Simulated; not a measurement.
# Si2Fe, PBE: a self-consistent calculation at fixed positions

Program: an electronic-structure code (development build), plane waves with its own PAW datasets. The cell is a known structure type with other elements put in, at an estimated volume. It was generated, and needn't be a real material.

## Input

Lengths are in Å, energies in eV and positions fractional. Keys for the starting density, mixing and convergence are left out.

```yaml
crystal:
  lattice:
    - [0.0, 3.100454, 0.0]
    - [3.084676, 0.0, 0.0]
    - [1.542338, 1.550227, -3.785335]
  atoms:
    - { symbol: Si, position: [0.339, 0.339, 0.322] }
    - { symbol: Si, position: [0.661, 0.661, 0.678] }
    - { symbol: Fe, position: [0.0, 0.0, 0.0] }
kpoints:
  mp_grid: { grid: [6, 6, 5], shift: [0.0, 0.0, 0.5] }
magnetization:
  spin_polarized: false
scf:
  occupations: { method: fermi_dirac }
  lower_state_search: "off"
hamiltonian:
  pseudopotentials: { kind: paw }
  xc: pbe
basis:
  ecutwfc: 420
```

## Result

- Free energy: -5752.5329 eV per cell, -1917.5110 eV per atom (its zero depends on the PAW datasets)
- Energy extrapolated to zero smearing: -5752.4939 eV per cell
- Valence electrons: 24
- k-points at the start of the run: 92
- Spin: not polarised

Electrons near each atom are the smooth valence density's integral over a sphere (radii in Å: Si 1.40, Fe 1.40). The spheres may overlap, only waves up to 11 Å⁻¹ are summed, and the values aren't ionic charges.

| Atom | Electrons |
|---|---|
| Si 1 | 3.76 |
| Si 2 | 3.76 |
| Fe 3 | 16.22 |

Long-wave Fourier components of the smooth valence density, as the integral over the cell of the density times exp(-iG·r), in electrons:

| h k l | d, Å | Re | Im |
|---|---|---|---|
| 0 0 1 | 3.785 | 11.3 | 0.00 |
| 1 0 0 | 2.869 | 10.2 | 0.00 |
| 1 0 1 | 2.869 | 10.2 | 0.00 |
| 0 1 0 | 2.857 | 10.2 | 0.00 |
| 0 1 1 | 2.857 | 10.2 | 0.00 |
| 1 1 1 | 2.187 | 9.48 | 0.00 |
| 1 -1 0 | 2.187 | 9.48 | 0.00 |
| 1 0 2 | 1.957 | 8.12 | 0.00 |
| 1 0 -1 | 1.957 | 8.12 | 0.00 |
| 0 1 2 | 1.953 | 8.10 | 0.00 |
| 0 1 -1 | 1.953 | 8.10 | 0.00 |
| 1 1 0 | 1.893 | 7.91 | 0.00 |
| 1 1 2 | 1.893 | 7.91 | 0.00 |
| 1 -1 1 | 1.893 | 7.91 | 0.00 |

This state isn't known to be the ground state. Spin polarisation was switched off, and a magnetic state may lie much lower.
